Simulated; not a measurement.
# Mn2Sb2S4Br2, r2SCAN: a self-consistent calculation at fixed positions

Program: an electronic-structure code (development build), plane waves with its own PAW datasets. The cell is strained, with displaced atoms. It was generated, and needn't be a real material.

## Input

Lengths are in Å, energies in eV and positions fractional. Keys for the starting density, mixing and convergence are left out.

```yaml
crystal:
  lattice:
    - [-0.035247, 3.947848, 0.018292]
    - [6.197102, -2.031903, -0.161388]
    - [0.393515, -0.047054, -9.389777]
  atoms:
    - { symbol: Mn, position: [0.999246, 0.025918, 0.508654] }
    - { symbol: Sb, position: [0.307919, 0.586719, 0.784934] }
    - { symbol: Sb, position: [0.744024, 0.401172, 0.208981] }
    - { symbol: S, position: [0.991296, 0.847232, 0.733463] }
    - { symbol: S, position: [0.091766, 0.242677, 0.250009] }
    - { symbol: Br, position: [0.374945, 0.725471, 0.449407] }
    - { symbol: Br, position: [0.556598, 0.257663, 0.585979] }
    - { symbol: S, position: [0.344961, 0.723949, 0.042406] }
    - { symbol: S, position: [0.648579, 0.293223, 0.942682] }
    - { symbol: Mn, position: [0.992819, 0.99214, 0.994715] }
kpoints:
  mp_grid: { grid: [5, 3, 2], shift: [0.5, 0.0, 0.5] }
magnetization:
  spin_polarized: true
  magnetic_field: 3.51
scf:
  occupations: { method: fermi_dirac }
hamiltonian:
  pseudopotentials: { kind: paw }
  xc: r2scan
basis:
  ecutwfc: 500
```

## Result

- Free energy: -30018.9222 eV per cell, -3001.8922 eV per atom (its zero depends on the PAW datasets)
- Energy extrapolated to zero smearing: -30018.9208 eV per cell
- Valence electrons: 98
- k-points at the start of the run: 15
- Spin: collinear
- Total spin moment of the cell: about 0.0 μB

Electrons near each atom are the smooth valence density's integral over a sphere (radii in Å: Mn 1.40, Sb 1.40, S 1.32, Br 1.40). The spheres may overlap, only waves up to 11 Å⁻¹ are summed, and the values aren't ionic charges. The spin moments are the program's own, from other spheres that don't overlap.

| Atom | Electrons | Spin moment, μB |
|---|---|---|
| Mn 1 | 14.03 | 4.19 |
| Sb 2 | 12.89 | 0.00 |
| Sb 3 | 13.46 | 0.00 |
| S 4 | 5.48 | 0.00 |
| S 5 | 5.90 | 0.00 |
| Br 6 | 6.12 | 0.05 |
| Br 7 | 6.21 | 0.06 |
| S 8 | 5.31 | -0.01 |
| S 9 | 5.28 | -0.01 |
| Mn 10 | 13.74 | -4.40 |

Long-wave Fourier components of the smooth valence density, as its integral over the cell times exp(-iG·r), in electrons:

| h k l | d, Å | Re | Im |
|---|---|---|---|
| 0 0 1 | 9.377 | 4.97 | 3.12 |
| 0 1 0 | 6.167 | 5.00 | -3.07 |
| 0 1 1 | 5.317 | -19.8 | 4.61 |
| 0 1 -1 | 5.002 | 8.06 | -1.21 |
| 0 0 2 | 4.689 | 9.19 | -2.95 |
| 0 1 2 | 3.858 | 27.7 | 0.59 |
| 1 -1 0 | 3.779 | 11.3 | 2.54 |
| 1 0 0 | 3.740 | 14.8 | -1.98 |
| 0 1 -2 | 3.619 | 40.0 | 2.47 |
| 1 -1 -1 | 3.541 | 4.79 | -6.35 |
| 1 0 1 | 3.488 | 14.0 | -0.53 |
| 1 -1 1 | 3.471 | -10.9 | 2.93 |
| 1 0 -1 | 3.460 | -12.8 | 4.84 |
| 0 0 3 | 3.126 | -9.23 | 3.41 |

This state isn't known to be the ground state.
